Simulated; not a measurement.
# Zn2NiAs2O8, a composed functional: a self-consistent calculation at fixed positions

Program: an electronic-structure code (development build), plane waves with its own PAW datasets. The cell is a known structure type with other elements put in, at an estimated volume. It was generated, and needn't be a real material.

## Input

Lengths are in Å, energies in eV and positions fractional. Keys for the starting density, mixing and convergence are left out.

```yaml
crystal:
  lattice:
    - [5.11892633, 0.0, 0.0]
    - [0.47353559, 6.77182615, 0.0]
    - [-2.03974656, -1.77217407, 4.59445242]
  atoms:
    - { symbol: Zn, position: [0.2332, 0.1855, 0.742] }
    - { symbol: Zn, position: [0.7668, 0.8145, 0.258] }
    - { symbol: Ni, position: [0.5, 0.5, 0.5] }
    - { symbol: As, position: [0.8607, 0.2785, 0.136] }
    - { symbol: As, position: [0.1393, 0.7215, 0.864] }
    - { symbol: O, position: [0.18, 0.342, 0.123] }
    - { symbol: O, position: [0.82, 0.658, 0.877] }
    - { symbol: O, position: [0.892, 0.116, 0.339] }
    - { symbol: O, position: [0.108, 0.884, 0.661] }
    - { symbol: O, position: [0.65, 0.163, 0.755] }
    - { symbol: O, position: [0.35, 0.837, 0.245] }
    - { symbol: O, position: [0.748, 0.527, 0.283] }
    - { symbol: O, position: [0.252, 0.473, 0.717] }
kpoints:
  mp_grid: { grid: [4, 3, 4], shift: [0.5, 0.0, 0.0] }
magnetization:
  spin_polarized: false
scf:
  occupations: { method: fermi_dirac, width: 0.0702 }
  lower_state_search: "off"
hamiltonian:
  pseudopotentials: { kind: paw }
  xc: { exchange: r2scan, correlation: pbesol }
basis:
  ecutwfc: 500
```

## Result

- Free energy: -26806.5452 eV per cell, -2062.0419 eV per atom (its zero depends on the PAW datasets)
- Energy extrapolated to zero smearing: -26806.5391 eV per cell
- Valence electrons: 120
- k-points at the start of the run: 24
- Spin: not polarised

Electrons near each atom are the smooth valence density's integral over a sphere (radii in Å: Zn 1.40, Ni 1.38, As 1.40, O 0.95). The spheres may overlap, only waves up to 11 Å⁻¹ are summed, and the values aren't ionic charges.

| Atom | Electrons |
|---|---|
| Zn 1 | 11.46 |
| Zn 2 | 11.46 |
| Ni 3 | 17.41 |
| As 4 | 15.85 |
| As 5 | 15.85 |
| O 6 | 5.79 |
| O 7 | 5.79 |
| O 8 | 5.77 |
| O 9 | 5.77 |
| O 10 | 5.67 |
| O 11 | 5.67 |
| O 12 | 5.80 |
| O 13 | 5.80 |

Long-wave Fourier components of the smooth valence density, as its integral over the cell times exp(-iG·r), in electrons:

| h k l | d, Å | Re | Im |
|---|---|---|---|
| 0 1 0 | 6.318 | -15.8 | 0.00 |
| 1 0 0 | 4.715 | 8.36 | 0.00 |
| 0 0 1 | 4.595 | -0.77 | 0.00 |
| 0 1 -1 | 4.582 | 7.12 | 0.00 |
| 1 0 -1 | 4.192 | -9.57 | 0.00 |
| 1 1 -1 | 4.003 | 5.84 | 0.00 |
| 1 -1 0 | 3.929 | 11.9 | 0.00 |
| 1 1 0 | 3.645 | 15.0 | 0.00 |
| 0 1 1 | 3.207 | 5.56 | 0.00 |
| 0 2 -1 | 3.195 | -51.9 | 0.00 |
| 0 2 0 | 3.159 | -15.1 | 0.00 |
| 1 -1 -1 | 3.139 | -41.5 | 0.00 |
| 1 2 -1 | 2.911 | 14.5 | 0.00 |
| 1 -1 1 | 2.853 | -6.10 | 0.00 |

This state isn't known to be the ground state.
